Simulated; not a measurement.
# Lu2Si2Au2, a composed functional: a self-consistent calculation at fixed positions

Program: an electronic-structure code (development build), plane waves with its own PAW datasets. The cell is strained, with displaced atoms. It was generated, and needn't be a real material.

## Input

Lengths are in Å, energies in eV and positions fractional. Keys for the starting density, mixing and convergence are left out.

```yaml
crystal:
  lattice:
    - [2.146221, 3.628308, 0.028399]
    - [-2.166605, 3.640076, 0.072136]
    - [-0.073299, 0.097274, 7.076078]
  atoms:
    - { symbol: Lu, position: [0.995357, 0.97446, 0.002835] }
    - { symbol: Lu, position: [0.015048, 0.995298, 0.519404] }
    - { symbol: Si, position: [0.329283, 0.336002, 0.301745] }
    - { symbol: Si, position: [0.369658, 0.377783, 0.707696] }
    - { symbol: Au, position: [0.649194, 0.725364, 0.239152] }
    - { symbol: Au, position: [0.637384, 0.694268, 0.788311] }
kpoints:
  mp_grid: { grid: [5, 5, 3], shift: [0.5, 0.0, 0.5] }
magnetization:
  spin_polarized: false
scf:
  occupations: { method: gaussian, width: 0.1425 }
  lower_state_search: "off"
hamiltonian:
  pseudopotentials: { kind: paw }
  xc: { exchange: rpbe, correlation: lyp }
basis:
  ecutwfc: 420
```

## Result

- Free energy: -57046.6029 eV per cell, -9507.7672 eV per atom (its zero depends on the PAW datasets)
- Energy extrapolated to zero smearing: -57046.5965 eV per cell
- Valence electrons: 96
- k-points at the start of the run: 38
- Spin: not polarised

Electrons near each atom are the smooth valence density's integral over a sphere (radii in Å: Lu 1.40, Si 1.40, Au 1.40). The spheres may overlap, only waves up to 11 Å⁻¹ are summed, and the values aren't ionic charges.

| Atom | Electrons |
|---|---|
| Lu 1 | 22.97 |
| Lu 2 | 23.06 |
| Si 3 | 3.65 |
| Si 4 | 3.83 |
| Au 5 | 18.20 |
| Au 6 | 18.25 |

Long-wave Fourier components of the smooth valence density, as the integral over the cell of the density times exp(-iG·r), in electrons:

| h k l | d, Å | Re | Im |
|---|---|---|---|
| 0 0 1 | 7.073 | 3.57 | 1.98 |
| 0 1 0 | 3.717 | 29.0 | 27.4 |
| 1 0 0 | 3.700 | 19.1 | 17.3 |
| 1 1 0 | 3.633 | 20.5 | -15.9 |
| 0 0 2 | 3.537 | 9.33 | -0.71 |
| 0 1 1 | 3.334 | -0.02 | 6.08 |
| 1 0 -1 | 3.283 | -2.70 | 4.86 |
| 1 0 1 | 3.274 | -0.93 | 6.97 |
| 1 1 1 | 3.268 | -0.30 | 5.96 |
| 0 1 -1 | 3.248 | -1.45 | 7.35 |
| 1 1 -1 | 3.196 | -3.71 | -4.73 |
| 0 1 2 | 2.603 | 33.3 | -20.2 |
| 1 1 2 | 2.570 | 44.8 | 9.85 |
| 1 0 -2 | 2.561 | 45.3 | -8.33 |

This state isn't known to be the ground state.
